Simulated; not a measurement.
# Co6O7, r2SCAN: a self-consistent calculation at fixed positions

Program: an electronic-structure code (development build), plane waves with its own PAW datasets. The cell is a crystal's, with a point defect. It was generated, and needn't be a real material.

## Input

Lengths are in Å, energies in eV and positions fractional. Keys for the starting density, mixing and convergence are left out.

```yaml
crystal:
  lattice:
    - [0.084703, 4.308087, 4.098987]
    - [4.061806, 0.131443, 4.052247]
    - [4.198092, 4.397633, -0.004844]
  atoms:
    - { symbol: Co, position: [0.133532, 0.110758, 0.114349] }
    - { symbol: Co, position: [0.88075, 0.873322, 0.874606] }
    - { symbol: Co, position: [0.511886, 0.488535, 0.506502] }
    - { symbol: Co, position: [0.005784, 0.498825, 0.4962] }
    - { symbol: Co, position: [0.480115, 0.501587, 0.008277] }
    - { symbol: Co, position: [0.493647, 0.00516, 0.508594] }
    - { symbol: O, position: [0.290316, 0.726138, 0.729467] }
    - { symbol: O, position: [0.277589, 0.259273, 0.719179] }
    - { symbol: O, position: [0.742465, 0.29418, 0.729741] }
    - { symbol: O, position: [0.721399, 0.265376, 0.25899] }
    - { symbol: O, position: [0.748105, 0.729373, 0.733682] }
    - { symbol: O, position: [0.269919, 0.71066, 0.260082] }
    - { symbol: O, position: [0.727873, 0.716808, 0.292543] }
kpoints:
  mp_grid: { grid: [4, 4, 4], shift: [0.5, 0.5, 0.5] }
magnetization:
  spin_polarized: false
scf:
  occupations: { method: fermi_dirac }
  lower_state_search: "off"
hamiltonian:
  pseudopotentials: { kind: paw }
  xc: r2scan
total_charge: 2
basis:
  ecutwfc: 500
```

## Result

- Free energy: -34780.5785 eV per cell, -2675.4291 eV per atom (its zero depends on the PAW datasets)
- Energy extrapolated to zero smearing: -34780.3671 eV per cell
- Valence electrons: 142
- k-points at the start of the run: 32
- Spin: not polarised

Electrons near each atom are the smooth valence density's integral over a sphere (radii in Å: Co 1.39, O 0.95). The spheres may overlap, only waves up to 11 Å⁻¹ are summed, and the values aren't ionic charges.

| Atom | Electrons |
|---|---|
| Co 1 | 16.47 |
| Co 2 | 16.38 |
| Co 3 | 17.59 |
| Co 4 | 16.85 |
| Co 5 | 16.70 |
| Co 6 | 16.78 |
| O 7 | 5.63 |
| O 8 | 5.64 |
| O 9 | 5.62 |
| O 10 | 5.59 |
| O 11 | 5.55 |
| O 12 | 5.64 |
| O 13 | 5.63 |

Long-wave Fourier components of the smooth valence density, as its integral over the cell times exp(-iG·r), in electrons:

| h k l | d, Å | Re | Im |
|---|---|---|---|
| 0 0 1 | 4.876 | -13.0 | 6.39 |
| 1 1 1 | 4.866 | 11.6 | -5.25 |
| 1 0 0 | 4.741 | -13.6 | 2.75 |
| 0 1 0 | 4.669 | -13.9 | 4.77 |
| 1 0 1 | 4.282 | 5.92 | -3.79 |
| 0 1 1 | 4.083 | 7.37 | 1.90 |
| 1 1 0 | 4.078 | 6.19 | -0.06 |
| 1 1 2 | 3.036 | -29.5 | -1.10 |
| 2 1 1 | 2.969 | -29.0 | -2.63 |
| 0 1 -1 | 2.938 | 21.2 | 0.26 |
| 1 0 -1 | 2.904 | 21.1 | -3.22 |
| 1 -1 0 | 2.880 | 20.6 | -3.41 |
| 1 2 1 | 2.867 | -28.8 | -3.51 |
| 2 1 2 | 2.602 | -39.9 | 2.91 |

This state isn't known to be the ground state.
